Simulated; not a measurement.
# Ge2Hf2O8, r2SCAN: a self-consistent calculation at fixed positions

Program: an electronic-structure code (development build), plane waves with its own PAW datasets. The cell is disordered. It was generated, and needn't be a real material.

## Input

Lengths are in Å, energies in eV and positions fractional. Keys for the starting density, mixing and convergence are left out.

```yaml
crystal:
  lattice:
    - [5.409787, -1.155418, 0.399587]
    - [-0.127673, 4.923217, -0.737026]
    - [-0.898132, 0.319321, 5.158293]
  atoms:
    - { symbol: Ge, position: [0.606562, 0.925872, 0.00255] }
    - { symbol: Ge, position: [0.254544, 0.145658, 0.930227] }
    - { symbol: Hf, position: [0.995184, 0.736678, 0.273382] }
    - { symbol: Hf, position: [0.831557, 0.223038, 0.609124] }
    - { symbol: O, position: [0.459453, 0.37945, 0.425293] }
    - { symbol: O, position: [0.428101, 0.672476, 0.269705] }
    - { symbol: O, position: [0.950693, 0.239237, 0.103426] }
    - { symbol: O, position: [0.322294, 0.622212, 0.585142] }
    - { symbol: O, position: [0.929356, 0.808798, 0.804743] }
    - { symbol: O, position: [0.50746, 0.504976, 0.82822] }
    - { symbol: O, position: [0.228895, 0.619824, 0.913007] }
    - { symbol: O, position: [0.373036, 0.990856, 0.583599] }
kpoints:
  mp_grid: { grid: [4, 4, 4], shift: [0.0, 0.5, 0.0] }
magnetization:
  spin_polarized: false
scf:
  occupations: { method: fermi_dirac, width: 0.0226 }
  lower_state_search: "off"
hamiltonian:
  pseudopotentials: { kind: paw }
  xc: r2scan
basis:
  ecutwfc: 500
```

## Result

- Free energy: -44596.5870 eV per cell, -3716.3822 eV per atom (its zero depends on the PAW datasets)
- Energy extrapolated to zero smearing: -44596.5833 eV per cell
- Valence electrons: 128
- k-points at the start of the run: 32
- Spin: not polarised

Electrons near each atom are the smooth valence density's integral over a sphere (radii in Å: Ge 1.40, Hf 1.40, O 0.95). The spheres may overlap, only waves up to 11 Å⁻¹ are summed, and the values aren't ionic charges.

| Atom | Electrons |
|---|---|
| Ge 1 | 13.08 |
| Ge 2 | 13.03 |
| Hf 3 | 23.59 |
| Hf 4 | 23.61 |
| O 5 | 5.41 |
| O 6 | 5.51 |
| O 7 | 5.61 |
| O 8 | 5.43 |
| O 9 | 5.56 |
| O 10 | 5.56 |
| O 11 | 5.52 |
| O 12 | 5.54 |

Long-wave Fourier components of the smooth valence density, as the integral over the cell of the density times exp(-iG·r), in electrons:

| h k l | d, Å | Re | Im |
|---|---|---|---|
| 1 0 0 | 5.334 | 12.4 | 1.92 |
| 0 0 1 | 5.182 | 1.15 | 4.05 |
| 0 1 0 | 4.802 | 7.82 | 4.61 |
| 1 -1 0 | 4.125 | -10.0 | 4.03 |
| 1 0 -1 | 3.991 | -2.88 | 1.84 |
| 0 1 -1 | 3.736 | -15.9 | 2.85 |
| 1 0 1 | 3.492 | -8.72 | -21.7 |
| 0 1 1 | 3.342 | 35.5 | 14.3 |
| 1 -1 -1 | 3.239 | 28.6 | 5.42 |
| 1 -1 1 | 3.216 | -1.27 | -0.34 |
| 1 1 0 | 3.190 | 12.7 | 10.9 |
| 1 1 -1 | 2.924 | -40.9 | -10.3 |
| 2 0 0 | 2.667 | 10.3 | 22.6 |
| 2 -1 0 | 2.631 | -21.5 | -29.8 |

This state isn't known to be the ground state.
